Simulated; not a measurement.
# OH, PBE: a self-consistent calculation at fixed positions

Program: an electronic-structure code (development build), plane waves with its own PAW datasets. The system is an isolated atom, molecule or cluster in a periodic box.

## Input

Lengths are in Å, energies in eV and positions fractional. Keys for the starting density, mixing and convergence are left out.

```yaml
crystal:
  lattice:
    - [9.136054, 0.0, 0.0]
    - [0.0, 9.5069, 0.0]
    - [0.0, 0.0, 9.812157]
  atoms:
    - { symbol: O, position: [0.725827, 0.904585, 0.840476] }
    - { symbol: H, position: [0.798229, 0.862024, 0.763688] }
kpoints:
  mp_grid: { grid: [1, 1, 1], shift: [0.0, 0.0, 0.0] }
magnetization:
  spin_polarized: false
scf:
  occupations: { method: fermi_dirac }
  lower_state_search: "off"
hamiltonian:
  pseudopotentials: { kind: paw }
  xc: pbe
basis:
  ecutwfc: 420
```

## Result

- Free energy: -579.6033 eV per cell, -289.8016 eV per atom (its zero depends on the PAW datasets)
- Energy extrapolated to zero smearing: -579.4908 eV per cell
- Valence electrons: 7
- k-points at the start of the run: 1
- Spin: not polarised

Electrons near each atom are the smooth valence density's integral over a sphere (radii in Å: O 0.95, H 0.66). The spheres may overlap, only waves up to 11 Å⁻¹ are summed, and the values aren't ionic charges.

| Atom | Electrons |
|---|---|
| O 1 | 5.38 |
| H 2 | 0.80 |

Long-wave Fourier components of the smooth valence density, as its integral over the cell times exp(-iG·r), in electrons:

| h k l | d, Å | Re | Im |
|---|---|---|---|
| 0 0 1 | 9.812 | 3.33 | 5.78 |
| 0 1 0 | 9.507 | 5.43 | 3.92 |
| 1 0 0 | 9.136 | -0.72 | 6.60 |
| 0 1 1 | 6.828 | -0.63 | 6.30 |
| 0 1 -1 | 6.828 | 5.89 | -2.65 |
| 1 0 1 | 6.686 | -5.90 | 2.59 |
| 1 0 -1 | 6.686 | 5.01 | 3.72 |
| 1 1 0 | 6.587 | -4.30 | 4.77 |
| 1 -1 0 | 6.587 | 3.10 | 5.49 |
| 1 1 1 | 5.469 | -6.04 | -1.30 |
| 1 1 -1 | 5.469 | 1.88 | 5.80 |
| 1 -1 1 | 5.469 | -3.14 | 5.33 |
| 1 -1 -1 | 5.469 | 5.88 | 0.13 |
| 0 0 2 | 4.906 | -2.88 | 5.06 |

This state isn't known to be the ground state.
